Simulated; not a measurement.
# Ti4C2S2, r2SCAN: a self-consistent calculation at fixed positions

Program: an electronic-structure code (development build), plane waves with its own PAW datasets. The cell is strained, with displaced atoms. It was generated, and needn't be a real material.

## Input

Lengths are in Å, energies in eV and positions fractional. Keys for the starting density, mixing and convergence are left out.

```yaml
crystal:
  lattice:
    - [1.594444, 2.772985, 0.003824]
    - [-1.572826, 2.760505, -0.02935]
    - [0.115747, -0.051421, 10.998762]
  atoms:
    - { symbol: Ti, position: [0.329936, 0.349263, 0.101191] }
    - { symbol: Ti, position: [0.671472, 0.665496, 0.601594] }
    - { symbol: Ti, position: [0.323279, 0.356035, 0.400954] }
    - { symbol: Ti, position: [0.665553, 0.659374, 0.901614] }
    - { symbol: C, position: [0.008133, 0.002096, 0.00063] }
    - { symbol: C, position: [0.987675, 0.01611, 0.501695] }
    - { symbol: S, position: [0.674645, 0.668458, 0.247617] }
    - { symbol: S, position: [0.321457, 0.347868, 0.749377] }
kpoints:
  mp_grid: { grid: [6, 7, 2], shift: [0.0, 0.5, 0.5] }
magnetization:
  spin_polarized: true
scf:
  occupations: { method: fermi_dirac }
hamiltonian:
  pseudopotentials: { kind: paw }
  xc: r2scan
basis:
  ecutwfc: 500
```

## Result

- Free energy: -12343.7855 eV per cell, -1542.9732 eV per atom (its zero depends on the PAW datasets)
- Energy extrapolated to zero smearing: -12343.7520 eV per cell
- Valence electrons: 68
- k-points at the start of the run: 42
- Spin: collinear, with every site's spin moment under 0.01 μB

Electrons near each atom are the smooth valence density's integral over a sphere (radii in Å: Ti 1.40, C 1.06, S 1.32). The spheres may overlap, only waves up to 11 Å⁻¹ are summed, and the values aren't ionic charges.

| Atom | Electrons |
|---|---|
| Ti 1 | 11.45 |
| Ti 2 | 11.44 |
| Ti 3 | 11.38 |
| Ti 4 | 11.41 |
| C 5 | 4.01 |
| C 6 | 4.01 |
| S 7 | 5.73 |
| S 8 | 5.73 |

Long-wave Fourier components of the smooth valence density, as its integral over the cell times exp(-iG·r), in electrons:

| h k l | d, Å | Re | Im |
|---|---|---|---|
| 0 0 1 | 10.997 | 0.11 | 0.01 |
| 0 0 2 | 5.498 | 10.1 | -0.50 |
| 0 0 3 | 3.666 | 0.04 | 0.06 |
| 1 1 0 | 2.767 | -10.4 | 0.30 |
| 1 0 0 | 2.758 | -10.5 | -0.16 |
| 0 0 4 | 2.749 | -12.9 | 0.80 |
| 0 1 0 | 2.739 | -13.2 | 0.59 |
| 1 1 -1 | 2.689 | -9.86 | -0.15 |
| 1 0 1 | 2.684 | -10.3 | -0.27 |
| 1 1 1 | 2.677 | 10.5 | -0.72 |
| 0 1 -1 | 2.672 | 9.22 | -0.36 |
| 1 0 -1 | 2.667 | 9.43 | 0.01 |
| 0 1 1 | 2.644 | -9.18 | 0.52 |
| 1 1 -2 | 2.481 | 2.03 | -0.59 |

This state isn't known to be the ground state.
